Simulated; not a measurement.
# CrTe3, PBE: a self-consistent calculation at fixed positions

Program: an electronic-structure code (development build), plane waves with its own PAW datasets. The cell is a known structure type with other elements put in, at an estimated volume. It was generated, and needn't be a real material.

## Input

Lengths are in Å, energies in eV and positions fractional. Keys for the starting density, mixing and convergence are left out.

```yaml
crystal:
  lattice:
    - [5.16004, 0.0, 0.0]
    - [0.0, 5.16004, 0.0]
    - [0.0, 0.0, 5.16004]
  atoms:
    - { symbol: Cr, position: [0.0, 0.0, 0.0] }
    - { symbol: Te, position: [0.5, 0.0, 0.0] }
    - { symbol: Te, position: [0.0, 0.5, 0.0] }
    - { symbol: Te, position: [0.0, 0.0, 0.5] }
kpoints:
  mp_grid: { grid: [4, 4, 4], shift: [0.5, 0.5, 0.5] }
magnetization:
  spin_polarized: false
scf:
  occupations: { method: fermi_dirac, width: 0.0759 }
  lower_state_search: "off"
hamiltonian:
  pseudopotentials: { kind: paw }
  xc: pbe
basis:
  ecutwfc: 420
```

## Result

- Free energy: -24315.8163 eV per cell, -6078.9541 eV per atom (its zero depends on the PAW datasets)
- Energy extrapolated to zero smearing: -24315.7685 eV per cell
- Valence electrons: 62
- k-points at the start of the run: 4
- Spin: not polarised

Electrons near each atom are the smooth valence density's integral over a sphere (radii in Å: Cr 1.40, Te 1.40). The spheres may overlap, only waves up to 11 Å⁻¹ are summed, and the values aren't ionic charges.

| Atom | Electrons |
|---|---|
| Cr 1 | 13.57 |
| Te 2 | 14.07 |
| Te 3 | 14.07 |
| Te 4 | 14.07 |

Long-wave Fourier components of the smooth valence density, as its integral over the cell times exp(-iG·r), in electrons:

| h k l | d, Å | Re | Im |
|---|---|---|---|
| 0 0 1 | 5.160 | 24.9 | 0.00 |
| 0 1 0 | 5.160 | 24.9 | 0.00 |
| 1 0 0 | 5.160 | 24.9 | 0.00 |
| 0 1 1 | 3.649 | -0.37 | 0.00 |
| 0 1 -1 | 3.649 | -0.37 | 0.00 |
| 1 0 1 | 3.649 | -0.37 | 0.00 |
| 1 0 -1 | 3.649 | -0.37 | 0.00 |
| 1 1 0 | 3.649 | -0.37 | 0.00 |
| 1 -1 0 | 3.649 | -0.37 | 0.00 |
| 1 1 1 | 2.979 | -18.5 | 0.00 |
| 1 1 -1 | 2.979 | -18.5 | 0.00 |
| 1 -1 1 | 2.979 | -18.5 | 0.00 |
| 1 -1 -1 | 2.979 | -18.5 | 0.00 |
| 0 0 2 | 2.580 | 32.6 | 0.00 |

This state isn't known to be the ground state.
